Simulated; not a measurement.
# Sr2O6NH3, a composed functional: a self-consistent calculation at fixed positions

Program: an electronic-structure code (development build), plane waves with its own PAW datasets. The cell is strained, with displaced atoms. It was generated, and needn't be a real material.

## Input

Lengths are in Å, energies in eV and positions fractional. Keys for the starting density, mixing and convergence are left out.

```yaml
crystal:
  lattice:
    - [3.438984, 5.858405, 0.088352]
    - [-3.198621, 5.719631, -0.039284]
    - [0.068779, 0.015266, 3.665955]
  atoms:
    - { symbol: Sr, position: [0.65302, 0.68216, 0.969609] }
    - { symbol: Sr, position: [0.321877, 0.342534, 0.006193] }
    - { symbol: O, position: [0.993004, 0.188408, 0.977579] }
    - { symbol: O, position: [0.190331, 0.79969, 0.976706] }
    - { symbol: O, position: [0.80597, 0.998054, 0.008655] }
    - { symbol: "N", position: [0.997486, 0.007835, 0.989951] }
    - { symbol: O, position: [0.455936, 0.016801, 0.487179] }
    - { symbol: O, position: [0.998982, 0.556697, 0.487282] }
    - { symbol: O, position: [0.551436, 0.449305, 0.508162] }
    - { symbol: H, position: [0.328348, 0.990864, 0.516016] }
    - { symbol: H, position: [0.996422, 0.693557, 0.514992] }
    - { symbol: H, position: [0.705031, 0.307982, 0.495947] }
kpoints:
  mp_grid: { grid: [3, 3, 5], shift: [0.5, 0.5, 0.5] }
magnetization:
  spin_polarized: false
scf:
  occupations: { method: fermi_dirac }
  lower_state_search: "off"
hamiltonian:
  pseudopotentials: { kind: paw }
  xc: { exchange: pbe, correlation: pbe }
basis:
  ecutwfc: 420
```

## Result

- Free energy: -10927.9479 eV per cell, -910.6623 eV per atom (its zero depends on the PAW datasets)
- Energy extrapolated to zero smearing: -10927.9479 eV per cell
- Valence electrons: 64
- k-points at the start of the run: 23
- Spin: not polarised

Electrons near each atom are the smooth valence density's integral over a sphere (radii in Å: Sr 1.40, O 0.95, N 1.02, H 0.66). The spheres may overlap, only waves up to 11 Å⁻¹ are summed, and the values aren't ionic charges.

| Atom | Electrons |
|---|---|
| Sr 1 | 8.02 |
| Sr 2 | 8.03 |
| O 3 | 6.16 |
| O 4 | 5.84 |
| O 5 | 5.82 |
| N 6 | 6.58 |
| O 7 | 5.83 |
| O 8 | 5.90 |
| O 9 | 5.80 |
| H 10 | 1.07 |
| H 11 | 1.29 |
| H 12 | 1.03 |

Long-wave Fourier components of the smooth valence density, as its integral over the cell times exp(-iG·r), in electrons:

| h k l | d, Å | Re | Im |
|---|---|---|---|
| 1 0 0 | 5.858 | 0.82 | 0.13 |
| 1 1 0 | 5.785 | 0.83 | 1.42 |
| 0 1 0 | 5.652 | 1.17 | 0.28 |
| 0 0 1 | 3.664 | 12.3 | 1.76 |
| 2 1 0 | 3.395 | 8.68 | 2.35 |
| 1 -1 0 | 3.315 | 6.87 | -0.26 |
| 1 2 0 | 3.275 | 6.24 | -1.87 |
| 1 0 1 | 3.159 | 9.80 | -0.14 |
| 0 1 -1 | 3.115 | 10.9 | 0.71 |
| 1 1 1 | 3.106 | 12.0 | 1.27 |
| 1 1 -1 | 3.085 | 8.38 | -1.85 |
| 1 0 -1 | 3.056 | 10.1 | -0.75 |
| 0 1 1 | 3.035 | 9.05 | 0.49 |
| 2 0 0 | 2.929 | 7.93 | -0.53 |

This state isn't known to be the ground state.
